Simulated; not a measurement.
# ReCaBa2O6, r2SCAN +U: a self-consistent calculation at fixed positions

Program: an electronic-structure code (development build), plane waves with its own PAW datasets. The cell is a known structure type with other elements put in, at an estimated volume. It was generated, and needn't be a real material.

## Input

Lengths are in Å, energies in eV and positions fractional. Keys for the starting density, mixing and convergence are left out.

```yaml
crystal:
  lattice:
    - [0.0, 4.18398642, 4.18398642]
    - [4.18398642, 0.0, 4.18398642]
    - [4.18398642, 4.18398642, 0.0]
  atoms:
    - { symbol: Re, position: [0.0, 0.0, 0.0], spin: 2.0 }
    - { symbol: Ca, position: [0.5, 0.5, 0.5] }
    - { symbol: Ba, position: [0.25, 0.25, 0.25] }
    - { symbol: Ba, position: [0.75, 0.75, 0.75] }
    - { symbol: O, position: [0.772467424, 0.227532576, 0.227532576] }
    - { symbol: O, position: [0.227532576, 0.772467424, 0.772467424] }
    - { symbol: O, position: [0.227532576, 0.772467424, 0.227532576] }
    - { symbol: O, position: [0.772467424, 0.227532576, 0.772467424] }
    - { symbol: O, position: [0.227532576, 0.227532576, 0.772467424] }
    - { symbol: O, position: [0.772467424, 0.772467424, 0.227532576] }
kpoints:
  mp_grid: { grid: [4, 4, 4], shift: [0.0, 0.0, 0.0] }
magnetization:
  spin_polarized: true
scf:
  occupations: { method: fermi_dirac }
hamiltonian:
  pseudopotentials: { kind: paw }
  xc: r2scan
  hubbard:
    sites: [{ species: Re, l: d, u_eff: 3.6 }]
    projectors: all-electron-ortho-atomic
basis:
  ecutwfc: 500
```

## Result

- Free energy: -28051.0404 eV per cell, -2805.1040 eV per atom (its zero depends on the PAW datasets)
- Energy extrapolated to zero smearing: -28051.0377 eV per cell
- Valence electrons: 81
- k-points at the start of the run: 36 (the crystal's symmetry wasn't imposed)
- Spin: collinear
- Total spin moment of the cell: about 1.0 μB

Electrons near each atom are the smooth valence density's integral over a sphere (radii in Å: Re 1.40, Ca 1.40, Ba 1.40, O 0.95). The spheres may overlap, only waves up to 11 Å⁻¹ are summed, and the values aren't ionic charges. The spin moments are the program's own, from other spheres that don't overlap.

| Atom | Electrons | Spin moment, μB |
|---|---|---|
| Re 1 | 14.79 | 0.47 |
| Ca 2 | 8.77 | 0.01 |
| Ba 3 | 7.35 | 0.01 |
| Ba 4 | 7.35 | 0.01 |
| O 5 | 5.77 | 0.01 |
| O 6 | 5.77 | 0.01 |
| O 7 | 5.77 | 0.01 |
| O 8 | 5.77 | 0.01 |
| O 9 | 5.77 | 0.01 |
| O 10 | 5.77 | 0.01 |

Eigenvalues of the Hubbard occupation matrices (spin up; spin down):

- Re 1 5d: 0.42 0.42 0.45 0.45 0.96; 0.32 0.37 0.37 0.42 0.42

Long-wave Fourier components of the smooth valence density, as the integral over the cell of the density times exp(-iG·r), in electrons:

| h k l | d, Å | Re | Im |
|---|---|---|---|
| 0 0 1 | 4.831 | 8.27 | 0.00 |
| 0 1 0 | 4.831 | 8.27 | 0.00 |
| 1 0 0 | 4.831 | 8.26 | 0.00 |
| 1 1 1 | 4.831 | 8.27 | 0.00 |
| 0 1 1 | 4.184 | 17.6 | 0.00 |
| 1 0 1 | 4.184 | 17.6 | 0.00 |
| 1 1 0 | 4.184 | 17.6 | 0.00 |
| 0 1 -1 | 2.958 | 11.8 | 0.00 |
| 1 0 -1 | 2.958 | 11.7 | 0.00 |
| 1 1 2 | 2.958 | 11.8 | 0.00 |
| 1 2 1 | 2.958 | 11.8 | 0.00 |
| 1 -1 0 | 2.958 | 11.7 | 0.00 |
| 2 1 1 | 2.958 | 11.7 | 0.00 |
| 0 1 2 | 2.523 | 0.65 | 0.00 |

This state isn't known to be the ground state.
